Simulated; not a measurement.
# Pd2InSm, a composed functional: a self-consistent calculation at fixed positions

Program: an electronic-structure code (development build), plane waves with its own PAW datasets. The cell is a known structure type with other elements put in, at an estimated volume. It was generated, and needn't be a real material.

## Input

Lengths are in Å, energies in eV and positions fractional. Keys for the starting density, mixing and convergence are left out.

```yaml
crystal:
  lattice:
    - [0.0, 3.361663, 3.361663]
    - [3.361663, 0.0, 3.361663]
    - [3.361663, 3.361663, 0.0]
  atoms:
    - { symbol: Pd, position: [0.25, 0.25, 0.25] }
    - { symbol: Pd, position: [0.75, 0.75, 0.75] }
    - { symbol: In, position: [0.0, 0.0, 0.0] }
    - { symbol: Sm, position: [0.5, 0.5, 0.5] }
kpoints:
  mp_grid: { grid: [5, 5, 5], shift: [0.0, 0.0, 0.0] }
magnetization:
  spin_polarized: false
scf:
  occupations: { method: fermi_dirac }
  lower_state_search: standard
hamiltonian:
  pseudopotentials: { kind: paw }
  xc: { exchange: r2scan, correlation: pbesol }
basis:
  ecutwfc: 500
```

## Result

- Free energy: -27875.9286 eV per cell, -6968.9821 eV per atom (its zero depends on the PAW datasets)
- Energy extrapolated to zero smearing: -27875.8263 eV per cell
- Valence electrons: 65
- k-points at the start of the run: 63 (the crystal's symmetry wasn't imposed)
- Spin: not polarised

Electrons near each atom are the smooth valence density's integral over a sphere (radii in Å: Pd 1.40, In 1.40, Sm 1.40). The spheres may overlap, only waves up to 11 Å⁻¹ are summed, and the values aren't ionic charges.

| Atom | Electrons |
|---|---|
| Pd 1 | 17.40 |
| Pd 2 | 17.40 |
| In 3 | 11.57 |
| Sm 4 | 13.87 |

Long-wave Fourier components of the smooth valence density, as the integral over the cell of the density times exp(-iG·r), in electrons:

| h k l | d, Å | Re | Im |
|---|---|---|---|
| 0 0 1 | 3.882 | -1.56 | 0.00 |
| 0 1 0 | 3.882 | -1.56 | 0.00 |
| 1 0 0 | 3.882 | -1.56 | 0.00 |
| 1 1 1 | 3.882 | -1.56 | 0.00 |
| 0 1 1 | 3.362 | -7.51 | 0.00 |
| 1 0 1 | 3.362 | -7.51 | 0.00 |
| 1 1 0 | 3.362 | -7.51 | 0.00 |
| 0 1 -1 | 2.377 | 31.3 | 0.00 |
| 1 0 -1 | 2.377 | 31.3 | 0.00 |
| 1 1 2 | 2.377 | 31.3 | 0.00 |
| 1 -1 0 | 2.377 | 31.3 | 0.00 |
| 1 2 1 | 2.377 | 31.3 | 0.00 |
| 2 1 1 | 2.377 | 31.3 | 0.00 |
| 0 1 2 | 2.027 | -0.38 | 0.00 |

This state isn't known to be the ground state. Spin polarisation was switched off, and a magnetic state may lie much lower.
